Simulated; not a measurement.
# InSmAg2, a composed functional: a self-consistent calculation at fixed positions

Program: an electronic-structure code (development build), plane waves with its own PAW datasets. The cell matches entry 1509651 of the Crystallography Open Database, at 0.973 times its volume per atom.

## Input

Lengths are in Å, energies in eV and positions fractional. Keys for the starting density, mixing and convergence are left out.

```yaml
crystal:
  lattice:
    - [0.0, 3.468829, 3.468829]
    - [3.468829, 0.0, 3.468829]
    - [3.468829, 3.468829, 0.0]
  atoms:
    - { symbol: In, position: [0.0, 0.0, 0.0] }
    - { symbol: Sm, position: [0.5, 0.5, 0.5], spin: 5.0 }
    - { symbol: Ag, position: [0.25, 0.25, 0.25] }
    - { symbol: Ag, position: [0.75, 0.75, 0.75] }
kpoints:
  mp_grid: { grid: [3, 3, 3], shift: [0, 0, 0] }
magnetization:
  spin_polarized: true
scf:
  occupations: { method: fermi_dirac, width: 0.0991 }
hamiltonian:
  pseudopotentials: { kind: paw }
  xc:
    exchange: pbe
    correlation: pbe
    exx: [{ coeff: 0.265, omega: 0.556 }, { coeff: 0.084 }]
basis:
  ecutwfc: 420
```

## Result

The hybrid ran on the mesh above. Its free energy and density were then corrected to a 5×5×5 mesh, by adding the change that a PBE run showed between the two meshes.

- Free energy: -29036.2925 eV per cell, -7259.0731 eV per atom (its zero depends on the PAW datasets)
- Valence electrons: 67
- Spin: collinear
- Total spin moment of the cell: about 5.4 μB

Electrons near each atom are the smooth valence density's integral over a sphere (radii in Å: In 1.40, Sm 1.40, Ag 1.40). The spheres may overlap, only waves up to 11 Å⁻¹ are summed, and the values aren't ionic charges. The spin moments are the program's own, from other spheres that don't overlap.

| Atom | Electrons | Spin moment, μB |
|---|---|---|
| In 1 | 11.51 | 0.02 |
| Sm 2 | 13.68 | 5.29 |
| Ag 3 | 18.18 | 0.04 |
| Ag 4 | 18.18 | 0.04 |

Long-wave Fourier components of the smooth valence density, as its integral over the cell times exp(-iG·r), in electrons:

| h k l | d, Å | Re | Im |
|---|---|---|---|
| 0 0 1 | 4.005 | -1.49 | 0.00 |
| 0 1 0 | 4.005 | -1.49 | 0.00 |
| 1 0 0 | 4.005 | -1.49 | 0.00 |
| 1 1 1 | 4.005 | -1.49 | 0.00 |
| 0 1 1 | 3.469 | -9.55 | 0.00 |
| 1 0 1 | 3.469 | -9.54 | 0.00 |
| 1 1 0 | 3.469 | -9.54 | 0.00 |
| 0 1 -1 | 2.453 | 34.2 | 0.00 |
| 1 0 -1 | 2.453 | 34.2 | 0.00 |
| 1 1 2 | 2.453 | 34.2 | 0.00 |
| 1 -1 0 | 2.453 | 34.2 | 0.00 |
| 1 2 1 | 2.453 | 34.2 | 0.00 |
| 2 1 1 | 2.453 | 34.2 | 0.00 |
| 0 1 2 | 2.092 | -0.45 | 0.00 |

This state isn't known to be the ground state. An open f shell has many self-consistent states, and a run often ends in a higher one.
